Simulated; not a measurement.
# EuP2Mn2, a composed functional: a self-consistent calculation at fixed positions

Program: an electronic-structure code (development build), plane waves with its own PAW datasets. The cell is strained, with displaced atoms. It was generated, and needn't be a real material.

## Input

Lengths are in Å, energies in eV and positions fractional. Keys for the starting density, mixing and convergence are left out.

```yaml
crystal:
  lattice:
    - [2.084491, 3.622694, 0.009272]
    - [-2.107421, 3.635932, 0.047445]
    - [-0.064809, 0.055596, 7.128367]
  atoms:
    - { symbol: Eu, position: [0.108632, 0.889588, 0.995408], spin: 7.0 }
    - { symbol: P, position: [0.372457, 0.340509, 0.306684], spin: 0.0 }
    - { symbol: P, position: [0.682028, 0.699654, 0.807783], spin: 0.0 }
    - { symbol: Mn, position: [0.314201, 0.335937, 0.648829], spin: 4.5 }
    - { symbol: Mn, position: [0.704712, 0.568626, 0.346325], spin: 4.5 }
kpoints:
  mp_grid: { grid: [5, 5, 3], shift: [0, 0, 0] }
magnetization:
  spin_polarized: true
scf:
  occupations: { method: fermi_dirac }
hamiltonian:
  pseudopotentials: { kind: paw }
  xc:
    exchange: pbe
    correlation: pbe
    exx: { coeff: 0.289, omega: 0.169 }
basis:
  ecutwfc: 420
```

## Result

- Free energy: -18080.3125 eV per cell, -3616.0625 eV per atom (its zero depends on the PAW datasets)
- Energy extrapolated to zero smearing: -18080.3119 eV per cell
- Valence electrons: 57
- k-points at the start of the run: 38
- Spin: collinear
- Total spin moment of the cell: about 7.0 μB

Electrons near each atom are the smooth valence density's integral over a sphere (radii in Å: Eu 1.40, P 1.39, Mn 1.40). The spheres may overlap, only waves up to 11 Å⁻¹ are summed, and the values aren't ionic charges. The spin moments are the program's own, from other spheres that don't overlap.

| Atom | Electrons | Spin moment, μB |
|---|---|---|
| Eu 1 | 15.04 | 6.72 |
| P 2 | 4.96 | -0.01 |
| P 3 | 4.73 | -0.07 |
| Mn 4 | 13.96 | 4.29 |
| Mn 5 | 14.25 | -3.88 |

Long-wave Fourier components of the smooth valence density, as its integral over the cell times exp(-iG·r), in electrons:

| h k l | d, Å | Re | Im |
|---|---|---|---|
| 0 0 1 | 7.127 | -0.98 | 0.19 |
| 0 1 0 | 3.639 | -9.71 | 2.61 |
| 1 1 0 | 3.629 | 0.53 | -1.08 |
| 1 0 0 | 3.620 | -1.79 | -6.19 |
| 0 0 2 | 3.563 | 0.04 | 3.86 |
| 0 1 1 | 3.272 | 24.4 | 15.5 |
| 1 1 1 | 3.254 | 2.30 | -4.93 |
| 1 0 -1 | 3.238 | -0.81 | -5.20 |
| 1 0 1 | 3.217 | 25.7 | -5.38 |
| 1 1 -1 | 3.214 | 26.9 | 4.23 |
| 0 1 -1 | 3.211 | 9.70 | 6.64 |
| 0 1 2 | 2.577 | 0.03 | 2.60 |
| 1 1 2 | 2.562 | 26.9 | 4.54 |
| 1 0 -2 | 2.550 | 25.8 | -6.51 |

This state isn't known to be the ground state.
